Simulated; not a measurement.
# Ag4Cl4, PBE: a self-consistent calculation at fixed positions

Program: an electronic-structure code (development build), plane waves with its own PAW datasets. The cell is strained, with displaced atoms. It was generated, and needn't be a real material.

## Input

Lengths are in Å, energies in eV and positions fractional. Keys for the starting density, mixing and convergence are left out.

```yaml
crystal:
  lattice:
    - [-2.781988, 0.044115, 2.73004]
    - [2.838339, -5.48609, 2.698161]
    - [2.81563, 5.551611, 2.851912]
  atoms:
    - { symbol: Ag, position: [0.029028, 0.25001, 0.73048] }
    - { symbol: Ag, position: [0.024145, 0.801583, 0.256445] }
    - { symbol: Ag, position: [0.484228, 0.234875, 0.216651] }
    - { symbol: Ag, position: [0.369359, 0.766862, 0.725651] }
    - { symbol: Cl, position: [0.003687, 0.012665, 0.970046] }
    - { symbol: Cl, position: [0.024022, 0.548263, 0.557089] }
    - { symbol: Cl, position: [0.438603, 0.985386, 0.482624] }
    - { symbol: Cl, position: [0.488957, 0.47846, 0.049257] }
kpoints:
  mp_grid: { grid: [5, 3, 3], shift: [0.5, 0.0, 0.0] }
magnetization:
  spin_polarized: false
scf:
  occupations: { method: fermi_dirac }
  lower_state_search: "off"
hamiltonian:
  pseudopotentials: { kind: paw }
  xc: pbe
basis:
  ecutwfc: 420
```

## Result

- Free energy: -34681.2517 eV per cell, -4335.1565 eV per atom (its zero depends on the PAW datasets)
- Energy extrapolated to zero smearing: -34681.2512 eV per cell
- Valence electrons: 104
- k-points at the start of the run: 23
- Spin: not polarised

Electrons near each atom are the smooth valence density's integral over a sphere (radii in Å: Ag 1.40, Cl 1.28). The spheres may overlap, only waves up to 11 Å⁻¹ are summed, and the values aren't ionic charges.

| Atom | Electrons |
|---|---|
| Ag 1 | 17.88 |
| Ag 2 | 17.98 |
| Ag 3 | 18.01 |
| Ag 4 | 18.40 |
| Cl 5 | 6.28 |
| Cl 6 | 6.52 |
| Cl 7 | 6.33 |
| Cl 8 | 6.26 |

Long-wave Fourier components of the smooth valence density, as its integral over the cell times exp(-iG·r), in electrons:

| h k l | d, Å | Re | Im |
|---|---|---|---|
| 0 0 1 | 6.487 | -1.81 | 0.81 |
| 0 1 0 | 6.383 | 9.06 | 0.13 |
| 0 1 -1 | 5.517 | 0.49 | -3.06 |
| 0 1 1 | 3.960 | -1.23 | -11.2 |
| 1 0 0 | 3.896 | 4.69 | -20.0 |
| 1 -1 0 | 3.369 | -5.80 | -7.31 |
| 0 1 -2 | 3.358 | -0.08 | -6.23 |
| 1 0 -1 | 3.343 | -12.4 | -4.39 |
| 1 0 1 | 3.337 | 5.36 | 11.0 |
| 0 2 -1 | 3.314 | -2.31 | 2.96 |
| 1 1 0 | 3.284 | 10.7 | 2.09 |
| 0 0 2 | 3.243 | -37.6 | -14.2 |
| 1 -1 1 | 3.217 | -31.0 | -15.2 |
| 0 2 0 | 3.192 | -35.2 | 7.17 |

This state isn't known to be the ground state.
